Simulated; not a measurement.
# YbGe2Pd2, r2SCAN: a self-consistent calculation at fixed positions

Program: an electronic-structure code (development build), plane waves with its own PAW datasets. The cell matches entry 1540945 of the Crystallography Open Database, at 1.022 times its volume per atom.

## Input

Lengths are in Å, energies in eV and positions fractional. Keys for the starting density, mixing and convergence are left out.

```yaml
crystal:
  lattice:
    - [0.0, 4.315641, 0.0]
    - [4.315641, 0.0, 0.0]
    - [2.157821, 2.157821, -5.037315]
  atoms:
    - { symbol: Yb, position: [0.0, 0.0, 0.0] }
    - { symbol: Ge, position: [0.375, 0.375, 0.25] }
    - { symbol: Ge, position: [0.625, 0.625, 0.75] }
    - { symbol: Pd, position: [0.75, 0.25, 0.5] }
    - { symbol: Pd, position: [0.25, 0.75, 0.5] }
kpoints:
  mp_grid: { grid: [5, 5, 4], shift: [0.5, 0.5, 0.0] }
magnetization:
  spin_polarized: false
scf:
  occupations: { method: fermi_dirac }
  lower_state_search: standard
hamiltonian:
  pseudopotentials: { kind: paw }
  xc: r2scan
basis:
  ecutwfc: 500
```

## Result

- Free energy: -36386.9885 eV per cell, -7277.3977 eV per atom (its zero depends on the PAW datasets)
- Energy extrapolated to zero smearing: -36386.8918 eV per cell
- Valence electrons: 88
- k-points at the start of the run: 33
- Spin: not polarised

Electrons near each atom are the smooth valence density's integral over a sphere (radii in Å: Yb 1.40, Ge 1.40, Pd 1.40). The spheres may overlap, only waves up to 11 Å⁻¹ are summed, and the values aren't ionic charges.

| Atom | Electrons |
|---|---|
| Yb 1 | 21.94 |
| Ge 2 | 13.23 |
| Ge 3 | 13.23 |
| Pd 4 | 17.50 |
| Pd 5 | 17.50 |

Long-wave Fourier components of the smooth valence density, as its integral over the cell times exp(-iG·r), in electrons:

| h k l | d, Å | Re | Im |
|---|---|---|---|
| 0 0 1 | 5.037 | -10.2 | 0.00 |
| 0 1 0 | 3.967 | 3.13 | 0.00 |
| 0 1 1 | 3.967 | 3.13 | 0.00 |
| 1 0 0 | 3.967 | 3.13 | 0.00 |
| 1 0 1 | 3.967 | 3.13 | 0.00 |
| 1 -1 0 | 3.052 | 12.4 | 0.00 |
| 1 1 1 | 3.052 | 12.4 | 0.00 |
| 0 1 2 | 2.650 | 27.8 | 0.00 |
| 1 0 2 | 2.650 | 27.8 | 0.00 |
| 0 1 -1 | 2.650 | 27.8 | 0.00 |
| 1 0 -1 | 2.650 | 27.8 | 0.00 |
| 1 1 2 | 2.610 | 35.6 | 0.00 |
| 1 1 0 | 2.610 | 35.6 | 0.00 |
| 1 -1 1 | 2.610 | 35.6 | 0.00 |

This state isn't known to be the ground state.
